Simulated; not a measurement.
# H3Si3Ga3Ca3, PBE: a self-consistent calculation at fixed positions

Program: an electronic-structure code (development build), plane waves with its own PAW datasets. The cell is a slab in vacuum. It was generated, and needn't be a real material.

## Input

Lengths are in Å, energies in eV and positions fractional. Keys for the starting density, mixing and convergence are left out.

```yaml
crystal:
  lattice:
    - [4.668804, 0.0, 0.0]
    - [-0.029193, 4.245494, 0.0]
    - [0.0, 0.0, 18.652251]
  atoms:
    - { symbol: H, position: [0.934929, 0.409291, 0.092891] }
    - { symbol: H, position: [0.972467, 0.89664, 0.273664] }
    - { symbol: H, position: [0.976487, 0.430001, 0.45974] }
    - { symbol: Si, position: [0.457375, 0.937964, 0.150093] }
    - { symbol: Si, position: [0.46703, 0.399234, 0.337986] }
    - { symbol: Si, position: [0.517824, 0.932457, 0.512049] }
    - { symbol: Ga, position: [0.568393, 0.412223, 0.088885] }
    - { symbol: Ga, position: [0.595518, 0.936923, 0.275829] }
    - { symbol: Ga, position: [0.612069, 0.402423, 0.452384] }
    - { symbol: Ca, position: [0.023184, 0.943285, 0.029193] }
    - { symbol: Ca, position: [0.051357, 0.4138, 0.210609] }
    - { symbol: Ca, position: [0.040566, 0.937356, 0.398354] }
kpoints:
  mp_grid: { grid: [4, 4, 1], shift: [0.5, 0.5, 0.0] }
magnetization:
  spin_polarized: false
scf:
  occupations: { method: fermi_dirac, width: 0.0339 }
  lower_state_search: "off"
hamiltonian:
  pseudopotentials: { kind: paw }
  xc: pbe
basis:
  ecutwfc: 420
```

## Result

- Free energy: -18755.0480 eV per cell, -1562.9207 eV per atom (its zero depends on the PAW datasets)
- Energy extrapolated to zero smearing: -18755.0448 eV per cell
- Valence electrons: 84
- k-points at the start of the run: 8
- Spin: not polarised

Electrons near each atom are the smooth valence density's integral over a sphere (radii in Å: H 0.66, Si 1.40, Ga 1.40, Ca 1.40). The spheres may overlap, only waves up to 11 Å⁻¹ are summed, and the values aren't ionic charges.

| Atom | Electrons |
|---|---|
| H 1 | 0.68 |
| H 2 | 0.66 |
| H 3 | 0.64 |
| Si 4 | 3.38 |
| Si 5 | 3.44 |
| Si 6 | 3.06 |
| Ga 7 | 12.17 |
| Ga 8 | 12.27 |
| Ga 9 | 12.45 |
| Ca 10 | 8.35 |
| Ca 11 | 8.45 |
| Ca 12 | 8.49 |

Long-wave Fourier components of the smooth valence density, as its integral over the cell times exp(-iG·r), in electrons:

| h k l | d, Å | Re | Im |
|---|---|---|---|
| 0 0 1 | 18.652 | -3.28 | -48.3 |
| 0 0 2 | 9.326 | 8.15 | -0.11 |
| 0 0 3 | 6.217 | -1.96 | -17.9 |
| 1 0 0 | 4.669 | -10.4 | 12.2 |
| 0 0 4 | 4.663 | 8.74 | -1.46 |
| 1 0 1 | 4.529 | 12.0 | 2.07 |
| 1 0 -1 | 4.529 | -0.64 | -10.4 |
| 0 1 0 | 4.245 | 0.37 | -6.08 |
| 1 0 2 | 4.175 | -1.99 | 5.57 |
| 1 0 -2 | 4.175 | 1.06 | 0.81 |
| 0 1 1 | 4.140 | -3.53 | -1.75 |
| 0 1 -1 | 4.140 | 1.41 | 1.60 |
| 0 1 2 | 3.864 | -11.4 | 4.58 |
| 0 1 -2 | 3.864 | -2.38 | -14.6 |

This state isn't known to be the ground state.
